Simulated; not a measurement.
# HSnVCa, LDA: a self-consistent calculation at fixed positions

Program: an electronic-structure code (development build), plane waves with its own PAW datasets. The cell is a known structure type with other elements put in, at an estimated volume. It was generated, and needn't be a real material.

## Input

Lengths are in Å, energies in eV and positions fractional. Keys for the starting density, mixing and convergence are left out.

```yaml
crystal:
  lattice:
    - [4.16675504, 0.0, 0.0]
    - [-2.08337703, 3.60851908, 0.0]
    - [0.0, 0.0, 4.85087613]
  atoms:
    - { symbol: H, position: [0.6667, 0.3333, 0.925] }
    - { symbol: Sn, position: [0.3333, 0.6667, 0.4337] }
    - { symbol: V, position: [0.6667, 0.3333, 0.5568], spin: 2, spin_axis: [1.0, 0.0, 0.0] }
    - { symbol: Ca, position: [0.0, 0.0, 0.0] }
kpoints:
  mp_grid: { grid: [5, 5, 4], shift: [0.0, 0.0, 0.0] }
magnetization:
  noncollinear: true
  spin_orbit: false
  spin_spiral: { q: [0.0, 0.0, 0.0] }
scf:
  occupations: { method: fermi_dirac }
hamiltonian:
  pseudopotentials: { kind: paw }
  xc: lda
basis:
  ecutwfc: 420
```

## Result

- Free energy: -10528.0568 eV per cell, -2632.0142 eV per atom (its zero depends on the PAW datasets)
- Energy extrapolated to zero smearing: -10528.0185 eV per cell
- Valence electrons: 38
- k-points at the start of the run: 33
- Spin: spinor wavefunctions

Electrons near each atom are the smooth valence density's integral over a sphere (radii in Å: H 0.66, Sn 1.40, V 1.40, Ca 1.40). The spheres may overlap, only waves up to 11 Å⁻¹ are summed, and the values aren't ionic charges. The spin moments are the program's own, under a smooth weight round each atom that overlaps its neighbours', so an atom can show some of a neighbour's spin and they needn't add up to the total. Each is in the spiral's frame at its atom.

| Atom | Electrons | Spin moment (x, y, z), μB |
|---|---|---|
| H 1 | 0.65 | 0.21, 0.00, 0.00 |
| Sn 2 | 12.71 | 0.00, 0.00, 0.00 |
| V 3 | 12.37 | 1.55, 0.00, 0.00 |
| Ca 4 | 8.47 | 0.03, 0.00, 0.00 |

Long-wave Fourier components of the smooth valence density, as its integral over the cell times exp(-iG·r), in electrons:

| h k l | d, Å | Re | Im |
|---|---|---|---|
| 0 0 1 | 4.851 | -11.9 | -0.36 |
| 1 0 0 | 3.608 | -3.38 | 0.63 |
| 0 1 0 | 3.608 | -3.38 | -0.63 |
| 1 -1 0 | 3.608 | -3.39 | -0.63 |
| 1 0 1 | 2.895 | 7.03 | 0.22 |
| 1 0 -1 | 2.895 | 18.1 | 0.24 |
| 0 1 1 | 2.895 | 18.1 | -0.24 |
| 0 1 -1 | 2.895 | 7.03 | -0.22 |
| 1 -1 1 | 2.895 | 18.1 | -0.24 |
| 1 -1 -1 | 2.895 | 7.04 | -0.22 |
| 0 0 2 | 2.425 | 14.7 | 0.86 |
| 1 1 0 | 2.083 | 15.7 | 0.00 |
| 2 -1 0 | 2.083 | 15.7 | 0.00 |
| 1 -2 0 | 2.083 | 15.7 | 0.00 |

This state isn't known to be the ground state.
